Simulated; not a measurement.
# NaPb3, PBE: a self-consistent calculation at fixed positions

Program: an electronic-structure code (development build), plane waves with its own PAW datasets. The cell is strained, with displaced atoms. It was generated, and needn't be a real material.

## Input

Lengths are in Å, energies in eV and positions fractional. Keys for the starting density, mixing and convergence are left out.

```yaml
crystal:
  lattice:
    - [4.860821, 0.006754, -0.011113]
    - [0.006754, 4.85418, -0.013791]
    - [-0.011113, -0.013791, 4.849554]
  atoms:
    - { symbol: Na, position: [0.071408, 0.013857, 0.011863] }
    - { symbol: Pb, position: [0.997396, 0.476201, 0.400787] }
    - { symbol: Pb, position: [0.503533, 0.0018, 0.524724] }
    - { symbol: Pb, position: [0.512864, 0.477976, 0.951812] }
kpoints:
  mp_grid: { grid: [4, 4, 4], shift: [0.0, 0.0, 0.0] }
magnetization:
  spin_polarized: false
scf:
  occupations: { method: fermi_dirac, width: 0.0354 }
  lower_state_search: "off"
hamiltonian:
  pseudopotentials: { kind: paw }
  xc: pbe
basis:
  ecutwfc: 420
```

## Result

- Free energy: -37205.6792 eV per cell, -9301.4198 eV per atom (its zero depends on the PAW datasets)
- Energy extrapolated to zero smearing: -37205.6733 eV per cell
- Valence electrons: 51
- k-points at the start of the run: 36
- Spin: not polarised

Electrons near each atom are the smooth valence density's integral over a sphere (radii in Å: Na 1.40, Pb 1.40). The spheres may overlap, only waves up to 11 Å⁻¹ are summed, and the values aren't ionic charges.

| Atom | Electrons |
|---|---|
| Na 1 | 8.33 |
| Pb 2 | 12.00 |
| Pb 3 | 12.01 |
| Pb 4 | 12.03 |

Long-wave Fourier components of the smooth valence density, as the integral over the cell of the density times exp(-iG·r), in electrons:

| h k l | d, Å | Re | Im |
|---|---|---|---|
| 1 0 0 | 4.861 | -3.76 | -2.09 |
| 0 1 0 | 4.854 | -2.81 | -3.87 |
| 0 0 1 | 4.849 | -1.34 | -1.99 |
| 1 0 -1 | 3.441 | 0.05 | 6.60 |
| 0 1 -1 | 3.441 | -2.25 | -3.79 |
| 1 1 0 | 3.439 | -2.40 | -4.21 |
| 1 -1 0 | 3.430 | -2.08 | -3.09 |
| 1 0 1 | 3.425 | -0.69 | -11.9 |
| 0 1 1 | 3.421 | -3.06 | 2.55 |
| 1 1 -1 | 2.815 | 25.6 | -6.78 |
| 1 -1 1 | 2.801 | 25.6 | -0.04 |
| 1 -1 -1 | 2.799 | 24.0 | -9.00 |
| 1 1 1 | 2.796 | 23.3 | 2.33 |
| 2 0 0 | 2.430 | 21.0 | -5.69 |

This state isn't known to be the ground state.
